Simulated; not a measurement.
# Rh4S8, PBE: a self-consistent calculation at fixed positions

Program: an electronic-structure code (development build), plane waves with its own PAW datasets. The cell is a known structure type with other elements put in, then strained and with its atoms displaced. It was generated, and needn't be a real material.

## Input

Lengths are in Å, energies in eV and positions fractional. Keys for the starting density, mixing and convergence are left out.

```yaml
crystal:
  lattice:
    - [5.662174, 0.003118, -0.025991]
    - [0.003118, 5.763041, -0.068823]
    - [-0.025991, -0.068823, 5.852399]
  atoms:
    - { symbol: Rh, position: [0.041052, 0.002572, 0.002154] }
    - { symbol: Rh, position: [0.496444, 0.015566, 0.531917] }
    - { symbol: Rh, position: [0.458086, 0.473761, 0.994066] }
    - { symbol: Rh, position: [0.993889, 0.534863, 0.477385] }
    - { symbol: S, position: [0.440967, 0.401071, 0.377206] }
    - { symbol: S, position: [0.122678, 0.647911, 0.937546] }
    - { symbol: S, position: [0.900626, 0.127018, 0.598014] }
    - { symbol: S, position: [0.610795, 0.844992, 0.050117] }
    - { symbol: S, position: [0.574929, 0.653359, 0.577408] }
    - { symbol: S, position: [0.840105, 0.386389, 0.113801] }
    - { symbol: S, position: [0.131543, 0.913975, 0.419401] }
    - { symbol: S, position: [0.406148, 0.107285, 0.863737] }
kpoints:
  mp_grid: { grid: [3, 3, 3], shift: [0.5, 0.0, 0.0] }
magnetization:
  spin_polarized: false
scf:
  occupations: { method: fermi_dirac }
  lower_state_search: "off"
hamiltonian:
  pseudopotentials: { kind: paw }
  xc: pbe
basis:
  ecutwfc: 420
```

## Result

- Free energy: -32828.8919 eV per cell, -2735.7410 eV per atom (its zero depends on the PAW datasets)
- Energy extrapolated to zero smearing: -32828.7812 eV per cell
- Valence electrons: 116
- k-points at the start of the run: 14
- Spin: not polarised

Electrons near each atom are the smooth valence density's integral over a sphere (radii in Å: Rh 1.40, S 1.32). The spheres may overlap, only waves up to 11 Å⁻¹ are summed, and the values aren't ionic charges.

| Atom | Electrons |
|---|---|
| Rh 1 | 16.48 |
| Rh 2 | 16.96 |
| Rh 3 | 16.82 |
| Rh 4 | 16.17 |
| S 5 | 5.68 |
| S 6 | 5.68 |
| S 7 | 5.50 |
| S 8 | 5.40 |
| S 9 | 5.76 |
| S 10 | 5.39 |
| S 11 | 5.67 |
| S 12 | 5.95 |

Long-wave Fourier components of the smooth valence density, as its integral over the cell times exp(-iG·r), in electrons:

| h k l | d, Å | Re | Im |
|---|---|---|---|
| 0 0 1 | 5.851 | 0.46 | 1.36 |
| 0 1 0 | 5.762 | 1.17 | 0.98 |
| 1 0 0 | 5.662 | -3.06 | -6.52 |
| 0 1 -1 | 4.155 | -1.25 | -9.66 |
| 1 0 -1 | 4.087 | -1.40 | -0.53 |
| 0 1 1 | 4.058 | -0.86 | 5.14 |
| 1 0 1 | 4.051 | 1.17 | -11.3 |
| 1 1 0 | 4.040 | 1.99 | 2.22 |
| 1 -1 0 | 4.037 | 0.23 | -7.28 |
| 1 1 -1 | 3.361 | 34.6 | 3.25 |
| 1 -1 1 | 3.338 | 32.8 | 0.70 |
| 1 -1 -1 | 3.307 | 36.2 | 3.19 |
| 1 1 1 | 3.289 | 33.0 | -1.92 |
| 0 0 2 | 2.925 | 47.6 | -0.23 |

This state isn't known to be the ground state.
